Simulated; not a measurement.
# Hf2Ni, PBEsol +U: a self-consistent calculation at fixed positions

Program: an electronic-structure code (development build), plane waves with its own PAW datasets. The cell is a known structure type with other elements put in, then strained and with its atoms displaced. It was generated, and needn't be a real material.

## Input

Lengths are in Å, energies in eV and positions fractional. Keys for the starting density, mixing and convergence are left out.

```yaml
crystal:
  lattice:
    - [-0.001106, 3.104441, 0.00136]
    - [3.095611, -0.001106, 0.002308]
    - [1.543199, 1.549278, -5.426652]
  atoms:
    - { symbol: Hf, position: [0.331477, 0.337996, 0.326583] }
    - { symbol: Hf, position: [0.661079, 0.658138, 0.677201] }
    - { symbol: Ni, position: [0.007582, 0.995703, 0.99274] }
kpoints:
  mp_grid: { grid: [6, 6, 4], shift: [0.5, 0.0, 0.0] }
magnetization:
  spin_polarized: false
scf:
  occupations: { method: fermi_dirac }
  lower_state_search: "off"
hamiltonian:
  pseudopotentials: { kind: paw }
  xc: pbesol
  hubbard:
    projectors: all-electron-ortho-atomic
    sites: [{ species: Ni, l: d, u_eff: 2.96 }]
basis:
  ecutwfc: 420
```

## Result

- Free energy: -37000.2559 eV per cell, -12333.4186 eV per atom (its zero depends on the PAW datasets)
- Energy extrapolated to zero smearing: -37000.2174 eV per cell
- Valence electrons: 70
- k-points at the start of the run: 72
- Spin: not polarised

Electrons near each atom are the smooth valence density's integral over a sphere (radii in Å: Hf 1.40, Ni 1.38). The spheres may overlap, only waves up to 11 Å⁻¹ are summed, and the values aren't ionic charges.

| Atom | Electrons |
|---|---|
| Hf 1 | 24.13 |
| Hf 2 | 24.17 |
| Ni 3 | 17.72 |

Eigenvalues of the Hubbard occupation matrices (for one spin):

- Ni 3 3d: 0.87 0.88 0.91 0.91 0.92

Long-wave Fourier components of the smooth valence density, as its integral over the cell times exp(-iG·r), in electrons:

| h k l | d, Å | Re | Im |
|---|---|---|---|
| 0 0 1 | 5.428 | -4.10 | 1.00 |
| 1 0 0 | 2.986 | -4.02 | -1.06 |
| 1 0 1 | 2.984 | -4.92 | -0.25 |
| 0 1 0 | 2.978 | -4.89 | 0.15 |
| 0 1 1 | 2.976 | -4.07 | 0.98 |
| 0 0 2 | 2.714 | -6.11 | 1.64 |
| 1 0 -1 | 2.357 | 40.5 | -0.10 |
| 1 0 2 | 2.355 | 40.5 | 0.51 |
| 0 1 -1 | 2.354 | 40.4 | 0.47 |
| 0 1 2 | 2.351 | 40.4 | 1.07 |
| 1 -1 0 | 2.193 | 38.0 | -0.54 |
| 1 1 1 | 2.191 | 38.0 | 0.91 |
| 1 -1 1 | 2.034 | 0.15 | -0.30 |
| 1 1 0 | 2.033 | -0.52 | -0.62 |

This state isn't known to be the ground state.
